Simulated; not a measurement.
# Cl9IrLi2Tm4, r2SCAN +U: a self-consistent calculation at fixed positions

Program: an electronic-structure code (development build), plane waves with its own PAW datasets. The cell is a crystal's, with a point defect. It was generated, and needn't be a real material.

## Input

Lengths are in Å, energies in eV and positions fractional. Keys for the starting density, mixing and convergence are left out.

```yaml
crystal:
  lattice:
    - [0.075005, 6.715846, 0.084263]
    - [7.592637, -3.269809, -0.133825]
    - [0.774335, -0.0842, -6.872356]
  atoms:
    - { symbol: Cl, position: [0.303431, 0.435275, 0.686116] }
    - { symbol: Cl, position: [0.79899, 0.545664, 0.819334] }
    - { symbol: Cl, position: [0.739624, 0.581643, 0.283454] }
    - { symbol: Cl, position: [0.164178, 0.448838, 0.182533] }
    - { symbol: Cl, position: [0.479097, 0.81777, 0.900685] }
    - { symbol: Cl, position: [0.720271, 0.179637, 0.576106] }
    - { symbol: Cl, position: [0.466474, 0.187762, 0.082454] }
    - { symbol: Cl, position: [0.32306, 0.834588, 0.411701] }
    - { symbol: Ir, position: [0.069283, 0.994194, 0.768831] }
    - { symbol: Cl, position: [0.928042, 0.998006, 0.235476] }
    - { symbol: Li, position: [0.494912, 0.489029, 0.0015] }
    - { symbol: Li, position: [0.9626, 0.491398, 0.538417] }
    - { symbol: Tm, position: [0.696544, 0.800363, 0.577458] }
    - { symbol: Tm, position: [0.865862, 0.198104, 0.93754] }
    - { symbol: Tm, position: [0.318503, 0.20838, 0.440458] }
    - { symbol: Tm, position: [0.125822, 0.780472, 0.062661] }
kpoints:
  mp_grid: { grid: [3, 3, 3], shift: [0.0, 0.0, 0.0] }
magnetization:
  spin_polarized: false
scf:
  occupations: { method: fermi_dirac }
hamiltonian:
  pseudopotentials: { kind: paw }
  xc: r2scan
  hubbard:
    projectors: atomic
    sites:
      - { species: Ir, l: d, u_eff: 3.88 }
      - { species: Tm, l: f, u_eff: 4.02 }
total_charge: 2
basis:
  ecutwfc: 500
```

## Result

- Free energy: -73840.0642 eV per cell, -4615.0040 eV per atom (its zero depends on the PAW datasets)
- Energy extrapolated to zero smearing: -73839.8514 eV per cell
- Valence electrons: 176
- k-points at the start of the run: 14
- Spin: not polarised

Electrons near each atom are the smooth valence density's integral over a sphere (radii in Å: Cl 1.28, Ir 1.40, Li 1.40, Tm 1.40). The spheres may overlap, only waves up to 11 Å⁻¹ are summed, and the values aren't ionic charges.

| Atom | Electrons |
|---|---|
| Cl 1 | 6.22 |
| Cl 2 | 6.26 |
| Cl 3 | 6.24 |
| Cl 4 | 6.24 |
| Cl 5 | 6.27 |
| Cl 6 | 6.25 |
| Cl 7 | 6.24 |
| Cl 8 | 6.22 |
| Ir 9 | 15.85 |
| Cl 10 | 6.27 |
| Li 11 | 2.86 |
| Li 12 | 2.60 |
| Tm 13 | 20.59 |
| Tm 14 | 20.59 |
| Tm 15 | 20.55 |
| Tm 16 | 20.67 |

Eigenvalues of the Hubbard occupation matrices (for one spin):

- Ir 9 5d: 0.30 0.96 0.96 0.97 0.97
- Tm 13 4f: 0.22 1.00 1.00 1.00 1.00 1.00 1.00
- Tm 14 4f: 0.23 1.00 1.00 1.00 1.00 1.00 1.00
- Tm 15 4f: 0.22 1.00 1.00 1.00 1.00 1.00 1.00
- Tm 16 4f: 0.19 1.00 1.00 1.00 1.00 1.00 1.00

Long-wave Fourier components of the smooth valence density, as its integral over the cell times exp(-iG·r), in electrons:

| h k l | d, Å | Re | Im |
|---|---|---|---|
| 0 1 0 | 7.570 | 27.1 | 0.82 |
| 0 0 1 | 6.861 | 4.23 | 11.4 |
| 1 0 0 | 6.196 | 18.4 | -2.39 |
| 1 -1 0 | 6.079 | 18.8 | -4.93 |
| 0 1 1 | 5.431 | -1.55 | 12.1 |
| 0 1 -1 | 4.796 | -0.41 | -7.64 |
| 1 -1 -1 | 4.726 | -17.5 | -10.5 |
| 1 0 1 | 4.660 | 9.50 | 4.48 |
| 1 0 -1 | 4.539 | 51.7 | -6.81 |
| 1 -1 1 | 4.392 | -52.6 | 8.61 |
| 1 1 0 | 4.085 | 5.64 | 0.27 |
| 1 -2 0 | 3.985 | 1.17 | 2.11 |
| 0 2 0 | 3.785 | -37.1 | -0.55 |
| 1 1 1 | 3.648 | 67.2 | 8.51 |

This state isn't known to be the ground state.
